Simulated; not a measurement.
# HoCeSb3, a composed functional: a self-consistent calculation at fixed positions

Program: an electronic-structure code (development build), plane waves with its own PAW datasets. The cell is a known structure type with other elements put in, at an estimated volume. It was generated, and needn't be a real material.

## Input

Lengths are in Å, energies in eV and positions fractional. Keys for the starting density, mixing and convergence are left out.

```yaml
crystal:
  lattice:
    - [0.0, 4.89931525, 0.0]
    - [4.89931525, 0.0, 0.0]
    - [2.44965763, 2.44965763, -5.57502363]
  atoms:
    - { symbol: Ho, position: [0.0, 0.0, 0.0], spin: 4.0 }
    - { symbol: Ce, position: [0.3344, 0.3344, 0.3312], spin: 1.0 }
    - { symbol: Sb, position: [0.7707, 0.7707, 0.4586] }
    - { symbol: Sb, position: [0.5985, 0.0985, 0.803] }
    - { symbol: Sb, position: [0.0985, 0.5985, 0.803] }
kpoints:
  mp_grid: { grid: [2, 2, 2], shift: [0, 0, 0] }
magnetization:
  spin_polarized: true
scf:
  occupations: { method: fermi_dirac }
hamiltonian:
  pseudopotentials: { kind: paw }
  xc:
    exchange: pbe
    correlation: pbe
    exx: { coeff: 0.25, omega: 0.215 }
basis:
  ecutwfc: 420
```

## Result

The hybrid ran on the mesh above. Its free energy and density were then corrected to a 4×4×3 mesh, by adding the change that a PBE run showed between the two meshes.

- Free energy: -37366.4021 eV per cell, -7473.2804 eV per atom (its zero depends on the PAW datasets)
- Valence electrons: 78
- Spin: collinear
- Total spin moment of the cell: about 5.0 μB

Electrons near each atom are the smooth valence density's integral over a sphere (radii in Å: Ho 1.40, Ce 1.40, Sb 1.40). The spheres may overlap, only waves up to 11 Å⁻¹ are summed, and the values aren't ionic charges. The spin moments are the program's own, from other spheres that don't overlap.

| Atom | Electrons | Spin moment, μB |
|---|---|---|
| Ho 1 | 19.40 | 4.02 |
| Ce 2 | 9.14 | 1.00 |
| Sb 3 | 13.32 | -0.01 |
| Sb 4 | 13.29 | -0.02 |
| Sb 5 | 13.29 | -0.02 |

Long-wave Fourier components of the smooth valence density, as its integral over the cell times exp(-iG·r), in electrons:

| h k l | d, Å | Re | Im |
|---|---|---|---|
| 0 0 1 | 5.575 | 9.89 | 13.0 |
| 0 1 1 | 4.485 | 14.6 | -5.08 |
| 1 0 1 | 4.485 | 14.6 | -5.08 |
| 0 1 0 | 4.485 | 14.6 | 5.09 |
| 1 0 0 | 4.485 | 14.6 | 5.09 |
| 1 1 1 | 3.464 | 10.4 | 0.00 |
| 1 -1 0 | 3.464 | 10.4 | 0.00 |
| 0 1 2 | 2.961 | 14.3 | 8.25 |
| 0 1 -1 | 2.961 | 14.3 | -8.25 |
| 1 0 2 | 2.961 | 14.3 | 8.25 |
| 1 0 -1 | 2.961 | 14.3 | -8.25 |
| 1 1 2 | 2.942 | -3.04 | -22.5 |
| 1 1 0 | 2.942 | -3.04 | 22.6 |
| 1 -1 1 | 2.942 | -3.04 | -22.5 |

This state isn't known to be the ground state. An open f shell has many self-consistent states, and a run often ends in a higher one.
